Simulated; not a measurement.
# RbScS2, PBE: a self-consistent calculation at fixed positions

Program: an electronic-structure code (development build), plane waves with its own PAW datasets. The cell is strained, with displaced atoms. It was generated, and needn't be a real material.

## Input

Lengths are in Å, energies in eV and positions fractional. Keys for the starting density, mixing and convergence are left out.

```yaml
crystal:
  lattice:
    - [1.942842, 3.319581, 0.036004]
    - [-1.799661, 3.236915, 0.04683]
    - [-0.069074, -2.091193, 7.57576]
  atoms:
    - { symbol: Rb, position: [0.039012, 0.970487, 0.978632] }
    - { symbol: Sc, position: [0.500943, 0.521773, 0.557061] }
    - { symbol: S, position: [0.247429, 0.285246, 0.679041] }
    - { symbol: S, position: [0.735956, 0.779497, 0.318181] }
kpoints:
  mp_grid: { grid: [6, 6, 3], shift: [0.5, 0.0, 0.5] }
magnetization:
  spin_polarized: false
scf:
  occupations: { method: fermi_dirac }
  lower_state_search: "off"
hamiltonian:
  pseudopotentials: { kind: paw }
  xc: pbe
basis:
  ecutwfc: 420
```

## Result

- Free energy: -7211.8883 eV per cell, -1802.9721 eV per atom (its zero depends on the PAW datasets)
- Energy extrapolated to zero smearing: -7211.8854 eV per cell
- Valence electrons: 32
- k-points at the start of the run: 54
- Spin: not polarised

Electrons near each atom are the smooth valence density's integral over a sphere (radii in Å: Rb 1.40, Sc 1.40, S 1.32). The spheres may overlap, only waves up to 11 Å⁻¹ are summed, and the values aren't ionic charges.

| Atom | Electrons |
|---|---|
| Rb 1 | 7.51 |
| Sc 2 | 9.91 |
| S 3 | 5.73 |
| S 4 | 5.23 |

Long-wave Fourier components of the smooth valence density, as its integral over the cell times exp(-iG·r), in electrons:

| h k l | d, Å | Re | Im |
|---|---|---|---|
| 0 0 1 | 7.601 | -6.17 | 4.28 |
| 0 0 2 | 3.801 | 5.88 | -3.53 |
| 1 0 0 | 3.280 | -2.50 | -1.17 |
| 1 1 -1 | 3.230 | 0.87 | -2.75 |
| 1 0 -1 | 3.174 | 5.10 | 0.42 |
| 1 1 0 | 3.169 | 5.17 | -0.24 |
| 0 1 0 | 3.165 | -2.25 | 1.67 |
| 0 1 -1 | 3.056 | 5.67 | 2.71 |
| 1 0 1 | 2.872 | 14.3 | -2.31 |
| 1 1 -2 | 2.809 | 11.3 | 1.40 |
| 0 1 1 | 2.804 | 13.1 | -2.46 |
| 1 1 1 | 2.693 | 0.07 | 2.72 |
| 1 0 -2 | 2.671 | 2.10 | -5.30 |
| 0 1 -2 | 2.591 | 1.71 | -3.97 |

This state isn't known to be the ground state.
